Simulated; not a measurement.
# Si2Pd2Th, r2SCAN: a self-consistent calculation at fixed positions

Program: an electronic-structure code (development build), plane waves with its own PAW datasets. The cell is a known structure type with other elements put in, at an estimated volume. It was generated, and needn't be a real material.

## Input

Lengths are in Å, energies in eV and positions fractional. Keys for the starting density, mixing and convergence are left out.

```yaml
crystal:
  lattice:
    - [0.0, 4.184513, 0.0]
    - [4.184513, 0.0, 0.0]
    - [2.092256, 2.092256, -4.811044]
  atoms:
    - { symbol: Si, position: [0.375, 0.375, 0.25] }
    - { symbol: Si, position: [0.625, 0.625, 0.75] }
    - { symbol: Pd, position: [0.75, 0.25, 0.5] }
    - { symbol: Pd, position: [0.25, 0.75, 0.5] }
    - { symbol: Th, position: [0.0, 0.0, 0.0] }
kpoints:
  mp_grid: { grid: [5, 5, 4], shift: [0.5, 0.5, 0.5] }
magnetization:
  spin_polarized: false
scf:
  occupations: { method: fermi_dirac }
  lower_state_search: "off"
hamiltonian:
  pseudopotentials: { kind: paw }
  xc: r2scan
basis:
  ecutwfc: 500
```

## Result

- Free energy: -28498.8102 eV per cell, -5699.7620 eV per atom (its zero depends on the PAW datasets)
- Energy extrapolated to zero smearing: -28498.7819 eV per cell
- Valence electrons: 56
- k-points at the start of the run: 30
- Spin: not polarised

Electrons near each atom are the smooth valence density's integral over a sphere (radii in Å: Si 1.40, Pd 1.40, Th 1.40). The spheres may overlap, only waves up to 11 Å⁻¹ are summed, and the values aren't ionic charges.

| Atom | Electrons |
|---|---|
| Si 1 | 3.86 |
| Si 2 | 3.86 |
| Pd 3 | 17.75 |
| Pd 4 | 17.75 |
| Th 5 | 8.52 |

Long-wave Fourier components of the smooth valence density, as its integral over the cell times exp(-iG·r), in electrons:

| h k l | d, Å | Re | Im |
|---|---|---|---|
| 0 0 1 | 4.811 | -22.6 | 0.00 |
| 0 1 0 | 3.837 | 3.07 | 0.00 |
| 0 1 1 | 3.837 | 3.07 | 0.00 |
| 1 0 0 | 3.837 | 3.07 | 0.00 |
| 1 0 1 | 3.837 | 3.07 | 0.00 |
| 1 -1 0 | 2.959 | -17.4 | 0.00 |
| 1 1 1 | 2.959 | -17.4 | 0.00 |
| 0 1 -1 | 2.546 | 3.31 | 0.00 |
| 1 0 -1 | 2.546 | 3.31 | 0.00 |
| 0 1 2 | 2.546 | 3.31 | 0.00 |
| 1 0 2 | 2.546 | 3.31 | 0.00 |
| 1 1 0 | 2.520 | 22.3 | 0.00 |
| 1 -1 1 | 2.520 | 22.3 | 0.00 |
| 1 -1 -1 | 2.520 | 22.3 | 0.00 |

This state isn't known to be the ground state.
